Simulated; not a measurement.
# Au2Tm2Sn2, a composed functional: a self-consistent calculation at fixed positions

Program: an electronic-structure code (development build), plane waves with its own PAW datasets. The cell is strained, with displaced atoms. It was generated, and needn't be a real material.

## Input

Lengths are in Å, energies in eV and positions fractional. Keys for the starting density, mixing and convergence are left out.

```yaml
crystal:
  lattice:
    - [-3.090209, -0.039114, 3.260962]
    - [3.185621, -0.059307, 3.356375]
    - [-0.020193, 6.397748, -0.098421]
  atoms:
    - { symbol: Au, position: [0.992675, 0.497479, 0.238581] }
    - { symbol: Au, position: [0.479982, 0.990431, 0.744109] }
    - { symbol: Tm, position: [0.010197, 0.994112, 0.510609] }
    - { symbol: Tm, position: [0.510607, 0.511014, 0.001035] }
    - { symbol: Sn, position: [0.003878, 0.99632, 0.004289] }
    - { symbol: Sn, position: [0.496106, 0.507794, 0.504372] }
kpoints:
  mp_grid: { grid: [4, 4, 3], shift: [0.0, 0.5, 0.5] }
magnetization:
  spin_polarized: false
scf:
  occupations: { method: fermi_dirac }
  lower_state_search: "off"
hamiltonian:
  pseudopotentials: { kind: paw }
  xc:
    exchange: { pbe: { weight: 1.0, kappa: 1.173, mu: 0.1078 } }
    correlation: pbesol
basis:
  ecutwfc: 420
```

## Result

- Free energy: -63393.7342 eV per cell, -10565.6224 eV per atom (its zero depends on the PAW datasets)
- Energy extrapolated to zero smearing: -63393.3176 eV per cell
- Valence electrons: 112
- k-points at the start of the run: 24
- Spin: not polarised

Electrons near each atom are the smooth valence density's integral over a sphere (radii in Å: Au 1.40, Tm 1.40, Sn 1.40). The spheres may overlap, only waves up to 11 Å⁻¹ are summed, and the values aren't ionic charges.

| Atom | Electrons |
|---|---|
| Au 1 | 18.16 |
| Au 2 | 18.21 |
| Tm 3 | 21.08 |
| Tm 4 | 21.08 |
| Sn 5 | 12.47 |
| Sn 6 | 12.45 |

Long-wave Fourier components of the smooth valence density, as its integral over the cell times exp(-iG·r), in electrons:

| h k l | d, Å | Re | Im |
|---|---|---|---|
| 0 0 1 | 6.396 | 0.64 | 1.28 |
| 0 1 0 | 4.620 | 0.01 | 3.49 |
| 1 0 0 | 4.486 | 0.11 | -1.68 |
| 0 1 -1 | 3.791 | -16.4 | -28.2 |
| 1 0 -1 | 3.701 | -16.8 | 28.9 |
| 0 1 1 | 3.701 | -18.5 | 28.3 |
| 1 0 1 | 3.645 | -11.9 | -23.8 |
| 1 1 0 | 3.306 | 25.7 | -6.06 |
| 0 0 2 | 3.198 | 25.2 | -6.01 |
| 1 -1 0 | 3.137 | 24.9 | -2.55 |
| 1 1 -1 | 2.974 | -1.97 | -2.60 |
| 1 1 1 | 2.902 | 0.93 | -0.37 |
| 1 -1 1 | 2.823 | 0.20 | 1.56 |
| 1 -1 -1 | 2.810 | -0.72 | -0.27 |

This state isn't known to be the ground state.
